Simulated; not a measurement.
# Pu2O4, PBE +U: a self-consistent calculation at fixed positions

Program: an electronic-structure code (development build), plane waves with its own PAW datasets. The cell is a known structure type with other elements put in, at an estimated volume. It was generated, and needn't be a real material.

## Input

Lengths are in Å, energies in eV and positions fractional. Keys for the starting density, mixing and convergence are left out.

```yaml
crystal:
  lattice:
    - [2.73239402, 2.73239402, 0.0]
    - [-2.73239402, 2.73239402, 0.0]
    - [0.0, 0.0, 5.46478804]
  symmetry: { detect: false, time_reversal: true }
  atoms:
    - { symbol: Pu, position: [0.0, 0.0, 0.0], spin: 4.0 }
    - { symbol: Pu, position: [0.5, 0.5, 0.5], spin: 4.0 }
    - { symbol: O, position: [0.5, 0.0, 0.25] }
    - { symbol: O, position: [0.0, 0.5, 0.75] }
    - { symbol: O, position: [0.5, 0.0, 0.75] }
    - { symbol: O, position: [0.0, 0.5, 0.25] }
kpoints:
  mp_grid: { grid: [5, 5, 4], shift: [0.5, 0.5, 0.5] }
magnetization:
  spin_polarized: true
scf:
  occupations: { method: fermi_dirac }
hamiltonian:
  pseudopotentials: { kind: paw }
  xc: pbe
  hubbard:
    projectors: all-electron-ortho-atomic
    sites: [{ species: Pu, l: f, u_eff: 6.0 }]
basis:
  ecutwfc: 420
```

## Result

- Free energy: -32417.5978 eV per cell, -5402.9330 eV per atom (its zero depends on the PAW datasets)
- Energy extrapolated to zero smearing: -32417.5978 eV per cell
- Valence electrons: 56
- k-points at the start of the run: 50
- Spin: collinear
- Total spin moment of the cell: about 8.0 μB

Electrons near each atom are the smooth valence density's integral over a sphere (radii in Å: Pu 1.40, O 0.95). The spheres may overlap, only waves up to 11 Å⁻¹ are summed, and the values aren't ionic charges. The spin moments are the program's own, from other spheres that don't overlap.

| Atom | Electrons | Spin moment, μB |
|---|---|---|
| Pu 1 | 13.08 | 3.72 |
| Pu 2 | 13.08 | 3.72 |
| O 3 | 5.73 | -0.06 |
| O 4 | 5.73 | -0.06 |
| O 5 | 5.73 | -0.06 |
| O 6 | 5.73 | -0.06 |

Long-wave Fourier components of the smooth valence density, as the integral over the cell of the density times exp(-iG·r), in electrons:

| h k l | d, Å | Re | Im |
|---|---|---|---|
| 0 1 1 | 3.155 | 15.6 | 0.00 |
| 0 1 -1 | 3.155 | 15.6 | 0.00 |
| 1 0 1 | 3.155 | 15.6 | 0.00 |
| 1 0 -1 | 3.155 | 15.6 | 0.00 |
| 0 0 2 | 2.732 | -4.31 | 0.00 |
| 1 1 0 | 2.732 | -4.32 | 0.00 |
| 1 -1 0 | 2.732 | -4.32 | 0.00 |
| 0 2 0 | 1.932 | 17.7 | 0.00 |
| 1 1 2 | 1.932 | 17.8 | 0.00 |
| 1 1 -2 | 1.932 | 17.8 | 0.00 |
| 1 -1 2 | 1.932 | 17.8 | 0.00 |
| 1 -1 -2 | 1.932 | 17.8 | 0.00 |
| 2 0 0 | 1.932 | 17.7 | 0.00 |
| 1 2 0 | 1.728 | 0.06 | 0.00 |

This state isn't known to be the ground state. An open f shell has many self-consistent states, and a run often ends in a higher one.
